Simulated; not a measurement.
# K2ReI6, r2SCAN: a self-consistent calculation at fixed positions

Program: an electronic-structure code (development build), plane waves with its own PAW datasets. The cell is a known structure type with other elements put in, at an estimated volume. It was generated, and needn't be a real material.

## Input

Lengths are in Å, energies in eV and positions fractional. Keys for the starting density, mixing and convergence are left out.

```yaml
crystal:
  lattice:
    - [0.0, 5.37152597, 5.37152597]
    - [5.37152597, 0.0, 5.37152597]
    - [5.37152597, 5.37152597, 0.0]
  atoms:
    - { symbol: K, position: [0.25, 0.25, 0.25] }
    - { symbol: K, position: [0.75, 0.75, 0.75] }
    - { symbol: Re, position: [0.0, 0.0, 0.0] }
    - { symbol: I, position: [0.757, 0.243, 0.243] }
    - { symbol: I, position: [0.243, 0.757, 0.243] }
    - { symbol: I, position: [0.243, 0.757, 0.757] }
    - { symbol: I, position: [0.757, 0.243, 0.757] }
    - { symbol: I, position: [0.243, 0.243, 0.757] }
    - { symbol: I, position: [0.757, 0.757, 0.243] }
kpoints:
  mp_grid: { grid: [3, 3, 3], shift: [0.0, 0.0, 0.0] }
magnetization:
  spin_polarized: false
scf:
  occupations: { method: fermi_dirac }
  lower_state_search: "off"
hamiltonian:
  pseudopotentials: { kind: paw }
  xc: r2scan
basis:
  ecutwfc: 500
```

## Result

- Free energy: -59139.5293 eV per cell, -6571.0588 eV per atom (its zero depends on the PAW datasets)
- Energy extrapolated to zero smearing: -59139.4336 eV per cell
- Valence electrons: 135
- k-points at the start of the run: 4
- Spin: not polarised

Electrons near each atom are the smooth valence density's integral over a sphere (radii in Å: K 1.40, Re 1.40, I 1.40). The spheres may overlap, only waves up to 11 Å⁻¹ are summed, and the values aren't ionic charges.

| Atom | Electrons |
|---|---|
| K 1 | 7.78 |
| K 2 | 7.78 |
| Re 3 | 13.74 |
| I 4 | 15.18 |
| I 5 | 15.18 |
| I 6 | 15.18 |
| I 7 | 15.18 |
| I 8 | 15.18 |
| I 9 | 15.18 |

Long-wave Fourier components of the smooth valence density, as the integral over the cell of the density times exp(-iG·r), in electrons:

| h k l | d, Å | Re | Im |
|---|---|---|---|
| 0 0 1 | 6.202 | 16.7 | 0.00 |
| 0 1 0 | 6.202 | 16.7 | 0.00 |
| 1 0 0 | 6.202 | 16.7 | 0.00 |
| 1 1 1 | 6.202 | 16.7 | 0.00 |
| 0 1 1 | 5.372 | 26.3 | 0.00 |
| 1 0 1 | 5.372 | 26.3 | 0.00 |
| 1 1 0 | 5.372 | 26.3 | 0.00 |
| 0 1 -1 | 3.798 | -2.02 | 0.00 |
| 1 0 -1 | 3.798 | -2.02 | 0.00 |
| 1 1 2 | 3.798 | -2.02 | 0.00 |
| 1 2 1 | 3.798 | -2.02 | 0.00 |
| 1 -1 0 | 3.798 | -2.02 | 0.00 |
| 2 1 1 | 3.798 | -2.02 | 0.00 |
| 0 1 2 | 3.239 | 7.97 | 0.00 |

This state isn't known to be the ground state.
